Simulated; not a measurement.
# Cd2P2Se6, PBE: a self-consistent calculation at fixed positions

Program: an electronic-structure code (development build), plane waves with its own PAW datasets. The cell is a known structure type with other elements put in, then strained and with its atoms displaced. It was generated, and needn't be a real material.

## Input

Lengths are in Å, energies in eV and positions fractional. Keys for the starting density, mixing and convergence are left out.

```yaml
crystal:
  lattice:
    - [3.211472, 5.543974, -0.001316]
    - [-3.192481, 5.53301, 0.001508]
    - [-3.201758, 1.840794, 6.69742]
  atoms:
    - { symbol: Cd, position: [0.344971, 0.350198, 0.980949] }
    - { symbol: Cd, position: [0.669462, 0.651217, 0.01589] }
    - { symbol: P, position: [0.04705, 0.90897, 0.158923] }
    - { symbol: P, position: [0.94376, 0.118894, 0.819245] }
    - { symbol: Se, position: [0.775592, 0.105145, 0.276188] }
    - { symbol: Se, position: [0.116908, 0.513842, 0.246742] }
    - { symbol: Se, position: [0.39675, 0.832385, 0.248724] }
    - { symbol: Se, position: [0.241199, 0.839579, 0.750762] }
    - { symbol: Se, position: [0.892386, 0.504199, 0.738696] }
    - { symbol: Se, position: [0.60761, 0.168458, 0.732842] }
kpoints:
  mp_grid: { grid: [4, 4, 3], shift: [0.0, 0.5, 0.0] }
magnetization:
  spin_polarized: false
scf:
  occupations: { method: fermi_dirac }
  lower_state_search: "off"
hamiltonian:
  pseudopotentials: { kind: paw }
  xc: pbe
basis:
  ecutwfc: 420
```

## Result

- Free energy: -50836.6186 eV per cell, -5083.6619 eV per atom (its zero depends on the PAW datasets)
- Energy extrapolated to zero smearing: -50836.6186 eV per cell
- Valence electrons: 146
- k-points at the start of the run: 24
- Spin: not polarised

Electrons near each atom are the smooth valence density's integral over a sphere (radii in Å: Cd 1.40, P 1.39, Se 1.40). The spheres may overlap, only waves up to 11 Å⁻¹ are summed, and the values aren't ionic charges.

| Atom | Electrons |
|---|---|
| Cd 1 | 18.71 |
| Cd 2 | 18.65 |
| P 3 | 5.59 |
| P 4 | 5.48 |
| Se 5 | 15.24 |
| Se 6 | 15.18 |
| Se 7 | 15.22 |
| Se 8 | 15.23 |
| Se 9 | 15.16 |
| Se 10 | 15.21 |

Long-wave Fourier components of the smooth valence density, as the integral over the cell of the density times exp(-iG·r), in electrons:

| h k l | d, Å | Re | Im |
|---|---|---|---|
| 0 0 1 | 6.696 | 35.4 | 0.66 |
| 1 0 0 | 5.351 | -9.19 | 0.50 |
| 1 1 0 | 5.339 | -0.79 | 4.69 |
| 0 1 1 | 5.338 | -7.51 | -0.89 |
| 1 0 -1 | 4.861 | -8.20 | -2.44 |
| 1 1 1 | 4.850 | -5.53 | -0.64 |
| 0 1 0 | 4.847 | -10.4 | 4.32 |
| 1 0 1 | 3.723 | -18.7 | -3.65 |
| 0 1 2 | 3.721 | -14.5 | -0.95 |
| 1 1 -1 | 3.720 | -15.1 | -2.49 |
| 0 0 2 | 3.348 | -42.6 | -0.68 |
| 1 0 -2 | 3.256 | -21.0 | 1.48 |
| 1 1 2 | 3.252 | -22.4 | 1.35 |
| 0 1 -1 | 3.250 | -24.9 | 5.58 |

This state isn't known to be the ground state.
